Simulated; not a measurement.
# SbAg3, PBE: a self-consistent calculation at fixed positions

Program: an electronic-structure code (development build), plane waves with its own PAW datasets. The cell is strained, with displaced atoms. It was generated, and needn't be a real material.

## Input

Lengths are in Å, energies in eV and positions fractional. Keys for the starting density, mixing and convergence are left out.

```yaml
crystal:
  lattice:
    - [3.017364, -0.016842, -0.003269]
    - [-0.027032, 5.035015, -0.156724]
    - [-0.005667, -0.169254, 5.410933]
  atoms:
    - { symbol: Sb, position: [0.982839, 0.008732, 0.997689] }
    - { symbol: Ag, position: [0.493771, 0.973304, 0.513154] }
    - { symbol: Ag, position: [0.993445, 0.487214, 0.660531] }
    - { symbol: Ag, position: [0.469226, 0.511206, 0.140752] }
kpoints:
  mp_grid: { grid: [6, 4, 4], shift: [0.0, 0.0, 0.0] }
magnetization:
  spin_polarized: false
scf:
  occupations: { method: fermi_dirac }
  lower_state_search: "off"
hamiltonian:
  pseudopotentials: { kind: paw }
  xc: pbe
basis:
  ecutwfc: 420
```

## Result

- Free energy: -29255.7542 eV per cell, -7313.9385 eV per atom (its zero depends on the PAW datasets)
- Energy extrapolated to zero smearing: -29255.7299 eV per cell
- Valence electrons: 72
- k-points at the start of the run: 52
- Spin: not polarised

Electrons near each atom are the smooth valence density's integral over a sphere (radii in Å: Sb 1.40, Ag 1.40). The spheres may overlap, only waves up to 11 Å⁻¹ are summed, and the values aren't ionic charges.

| Atom | Electrons |
|---|---|
| Sb 1 | 13.05 |
| Ag 2 | 17.98 |
| Ag 3 | 17.97 |
| Ag 4 | 18.00 |

Long-wave Fourier components of the smooth valence density, as its integral over the cell times exp(-iG·r), in electrons:

| h k l | d, Å | Re | Im |
|---|---|---|---|
| 0 0 1 | 5.403 | -2.48 | 2.75 |
| 0 1 0 | 5.027 | -4.35 | 1.89 |
| 0 1 -1 | 3.801 | -6.89 | -2.02 |
| 0 1 1 | 3.571 | -3.69 | -1.39 |
| 1 0 0 | 3.017 | -3.57 | -1.45 |
| 0 0 2 | 2.701 | 12.2 | -23.5 |
| 1 0 -1 | 2.637 | 8.08 | -17.7 |
| 1 0 1 | 2.631 | 3.95 | 17.0 |
| 1 -1 0 | 2.600 | -3.84 | 6.07 |
| 1 1 0 | 2.575 | -3.20 | -1.86 |
| 0 2 0 | 2.514 | 39.2 | 2.98 |
| 0 1 -2 | 2.444 | 23.9 | -16.8 |
| 1 -1 1 | 2.371 | 30.5 | -15.7 |
| 1 1 -1 | 2.356 | 26.6 | 21.0 |

This state isn't known to be the ground state.
